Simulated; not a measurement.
# Sn2As2SrCr2Na2S4, a composed functional: a self-consistent calculation at fixed positions

Program: an electronic-structure code (development build), plane waves with its own PAW datasets. The cell is a stack of two films. It was generated, and needn't be a real material.

## Input

Lengths are in Å, energies in eV and positions fractional. Keys for the starting density, mixing and convergence are left out.

```yaml
crystal:
  lattice:
    - [3.658082, -0.061286, -0.029405]
    - [-0.86819, -8.031147, -0.053727]
    - [-0.072949, 0.074682, 10.093151]
  atoms:
    - { symbol: Sn, position: [0.238456, 0.730981, 0.415103] }
    - { symbol: Sn, position: [0.632023, 0.497421, 0.2227] }
    - { symbol: As, position: [0.32565, 0.918406, 0.128611] }
    - { symbol: As, position: [0.06668, 0.374881, 0.048778] }
    - { symbol: Sr, position: [0.92542, 0.120948, 0.325152] }
    - { symbol: Cr, position: [0.345354, 0.428427, 0.557574] }
    - { symbol: Cr, position: [0.843101, 0.562912, 0.803011] }
    - { symbol: Na, position: [0.851502, 0.931772, 0.555341] }
    - { symbol: Na, position: [0.352011, 0.069213, 0.791453] }
    - { symbol: S, position: [0.840869, 0.278185, 0.66851] }
    - { symbol: S, position: [0.351879, 0.418689, 0.915646] }
    - { symbol: S, position: [0.357938, 0.710669, 0.68827] }
    - { symbol: S, position: [0.835818, 0.835567, 0.921396] }
kpoints:
  mp_grid: { grid: [5, 3, 2], shift: [0.0, 0.0, 0.0] }
magnetization:
  spin_polarized: false
scf:
  occupations: { method: fermi_dirac, width: 0.1431 }
  lower_state_search: "off"
hamiltonian:
  pseudopotentials: { kind: paw }
  xc:
    exchange: { pbe: { weight: 1.0, kappa: 0.86, mu: 0.1518 } }
    correlation: { pbe: { weight: 1.0, beta: 0.0527 } }
basis:
  ecutwfc: 420
```

## Result

- Free energy: -38336.6806 eV per cell, -2948.9754 eV per atom (its zero depends on the PAW datasets)
- Energy extrapolated to zero smearing: -38336.2457 eV per cell
- Valence electrons: 138
- k-points at the start of the run: 16
- Spin: not polarised

Electrons near each atom are the smooth valence density's integral over a sphere (radii in Å: Sn 1.40, As 1.40, Sr 1.40, Cr 1.40, Na 1.40, S 1.32). The spheres may overlap, only waves up to 11 Å⁻¹ are summed, and the values aren't ionic charges.

| Atom | Electrons |
|---|---|
| Sn 1 | 12.21 |
| Sn 2 | 12.18 |
| As 3 | 13.67 |
| As 4 | 14.95 |
| Sr 5 | 8.07 |
| Cr 6 | 12.97 |
| Cr 7 | 13.26 |
| Na 8 | 8.46 |
| Na 9 | 8.29 |
| S 10 | 5.30 |
| S 11 | 6.36 |
| S 12 | 5.30 |
| S 13 | 5.10 |

Long-wave Fourier components of the smooth valence density, as its integral over the cell times exp(-iG·r), in electrons:

| h k l | d, Å | Re | Im |
|---|---|---|---|
| 0 0 1 | 10.091 | 1.25 | 1.62 |
| 0 1 0 | 8.044 | -18.4 | 4.76 |
| 0 1 -1 | 6.336 | -4.62 | -1.10 |
| 0 1 1 | 6.246 | -1.67 | -13.8 |
| 0 0 2 | 5.046 | -1.60 | -9.20 |
| 0 1 -2 | 4.303 | 8.19 | -1.08 |
| 0 1 2 | 4.246 | -9.35 | -1.35 |
| 0 2 0 | 4.022 | 23.8 | 20.5 |
| 0 2 -1 | 3.755 | -0.06 | 10.2 |
| 0 2 1 | 3.717 | 19.1 | 11.1 |
| 1 0 0 | 3.643 | 3.74 | -14.0 |
| 1 0 -1 | 3.445 | 10.1 | -1.49 |
| 1 -1 0 | 3.438 | -1.43 | -0.48 |
| 1 0 1 | 3.409 | -1.59 | 2.84 |

This state isn't known to be the ground state.
